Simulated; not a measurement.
# Nd4Se3O4, BLYP: a self-consistent calculation at fixed positions

Program: an electronic-structure code (development build), plane waves with its own PAW datasets. The cell is strained, with displaced atoms. It was generated, and needn't be a real material.

## Input

Lengths are in Å, energies in eV and positions fractional. Keys for the starting density, mixing and convergence are left out.

```yaml
crystal:
  lattice:
    - [-8.30402, -0.19384, 0.150858]
    - [-0.091417, -3.948423, -0.037997]
    - [-0.068678, 2.035301, 6.842474]
  atoms:
    - { symbol: Nd, position: [0.994349, 0.960171, 0.994367], spin: 3.0 }
    - { symbol: Nd, position: [0.508307, 0.013108, 0.050441], spin: 3.0 }
    - { symbol: Nd, position: [0.774612, 0.69898, 0.364398], spin: 3.0 }
    - { symbol: Nd, position: [0.222669, 0.709733, 0.368471], spin: 3.0 }
    - { symbol: Se, position: [0.633008, 0.367567, 0.715782] }
    - { symbol: Se, position: [0.366894, 0.339832, 0.717284] }
    - { symbol: Se, position: [0.000717, 0.293137, 0.612614] }
    - { symbol: O, position: [0.762717, 0.074909, 0.162704] }
    - { symbol: O, position: [0.252154, 0.086062, 0.18267] }
    - { symbol: O, position: [0.000182, 0.595654, 0.176346] }
    - { symbol: O, position: [0.491131, 0.58704, 0.199099] }
kpoints:
  mp_grid: { grid: [2, 5, 3], shift: [0.5, 0.5, 0.0] }
magnetization:
  spin_polarized: true
scf:
  occupations: { method: fermi_dirac }
hamiltonian:
  pseudopotentials: { kind: paw }
  xc: blyp
basis:
  ecutwfc: 420
```

## Result

- Free energy: -48141.5811 eV per cell, -4376.5074 eV per atom (its zero depends on the PAW datasets)
- Energy extrapolated to zero smearing: -48141.4996 eV per cell
- Valence electrons: 128
- k-points at the start of the run: 15
- Spin: collinear
- Total spin moment of the cell: about 12.1 μB

Electrons near each atom are the smooth valence density's integral over a sphere (radii in Å: Nd 1.40, Se 1.40, O 0.95). The spheres may overlap, only waves up to 11 Å⁻¹ are summed, and the values aren't ionic charges. The spin moments are the program's own, from other spheres that don't overlap.

| Atom | Electrons | Spin moment, μB |
|---|---|---|
| Nd 1 | 11.60 | 2.92 |
| Nd 2 | 11.71 | 2.75 |
| Nd 3 | 11.56 | 2.94 |
| Nd 4 | 11.55 | 2.88 |
| Se 5 | 15.23 | -0.03 |
| Se 6 | 15.20 | -0.03 |
| Se 7 | 15.11 | -0.05 |
| O 8 | 5.75 | -0.04 |
| O 9 | 5.70 | -0.05 |
| O 10 | 5.77 | -0.04 |
| O 11 | 5.71 | -0.04 |

Long-wave Fourier components of the smooth valence density, as its integral over the cell times exp(-iG·r), in electrons:

| h k l | d, Å | Re | Im |
|---|---|---|---|
| 1 0 0 | 8.293 | -0.74 | 0.64 |
| 0 0 1 | 6.819 | -0.45 | -3.02 |
| 1 0 1 | 5.362 | -7.96 | -6.60 |
| 1 0 -1 | 5.178 | -7.37 | 9.59 |
| 2 0 0 | 4.147 | 11.2 | 0.88 |
| 0 1 -1 | 3.809 | -13.6 | 19.4 |
| 0 1 0 | 3.769 | -6.21 | -13.6 |
| 2 0 1 | 3.600 | 17.1 | 15.0 |
| 1 1 -1 | 3.509 | 2.82 | 0.03 |
| 1 1 0 | 3.505 | 4.90 | 5.47 |
| 2 0 -1 | 3.488 | 14.6 | -13.0 |
| 1 -1 1 | 3.416 | 4.55 | 4.92 |
| 0 0 2 | 3.410 | -19.9 | -25.1 |
| 1 -1 0 | 3.363 | 6.93 | -6.56 |

This state isn't known to be the ground state. An open f shell has many self-consistent states, and a run often ends in a higher one.
